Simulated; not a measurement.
# TbCd2, r2SCAN: a self-consistent calculation at fixed positions

Program: an electronic-structure code (development build), plane waves with its own PAW datasets. The cell matches entry 1524773 of the Crystallography Open Database, at 1.008 times its volume per atom.

## Input

Lengths are in Å, energies in eV and positions fractional. Keys for the starting density, mixing and convergence are left out.

```yaml
crystal:
  lattice:
    - [2.458588, 4.258395, 0.0]
    - [-2.458588, 4.258395, 0.0]
    - [0.0, 0.0, 3.458565]
  atoms:
    - { symbol: Tb, position: [0.0, 0.0, 0.0] }
    - { symbol: Cd, position: [0.3333, 0.3334, 0.5] }
    - { symbol: Cd, position: [0.6666, 0.6667, 0.5] }
kpoints:
  mp_grid: { grid: [4, 4, 5], shift: [0.0, 0.0, 0.5] }
magnetization:
  spin_polarized: false
scf:
  occupations: { method: fermi_dirac }
  lower_state_search: standard
hamiltonian:
  pseudopotentials: { kind: paw }
  xc: r2scan
basis:
  ecutwfc: 500
```

## Result

- Free energy: -26488.7865 eV per cell, -8829.5955 eV per atom (its zero depends on the PAW datasets)
- Energy extrapolated to zero smearing: -26488.6940 eV per cell
- Valence electrons: 59
- k-points at the start of the run: 42 (the crystal's symmetry wasn't imposed)
- Spin: not polarised

Electrons near each atom are the smooth valence density's integral over a sphere (radii in Å: Tb 1.40, Cd 1.40). The spheres may overlap, only waves up to 11 Å⁻¹ are summed, and the values aren't ionic charges.

| Atom | Electrons |
|---|---|
| Tb 1 | 16.78 |
| Cd 2 | 18.87 |
| Cd 3 | 18.87 |

Long-wave Fourier components of the smooth valence density, as its integral over the cell times exp(-iG·r), in electrons:

| h k l | d, Å | Re | Im |
|---|---|---|---|
| 0 1 0 | 4.258 | -1.87 | 0.01 |
| 1 0 0 | 4.258 | -1.87 | -0.01 |
| 1 1 0 | 4.258 | -1.86 | 0.00 |
| 0 0 1 | 3.459 | -16.7 | 0.00 |
| 0 1 1 | 2.685 | 23.0 | 0.00 |
| 0 1 -1 | 2.685 | 23.0 | 0.00 |
| 1 0 1 | 2.685 | 23.0 | 0.00 |
| 1 0 -1 | 2.685 | 23.0 | 0.00 |
| 1 1 1 | 2.685 | 23.0 | 0.00 |
| 1 1 -1 | 2.685 | 23.0 | 0.00 |
| 1 -1 0 | 2.459 | 32.6 | 0.01 |
| 1 2 0 | 2.459 | 32.6 | -0.01 |
| 2 1 0 | 2.459 | 32.6 | 0.01 |
| 0 2 0 | 2.129 | -1.49 | 0.01 |

This state isn't known to be the ground state.
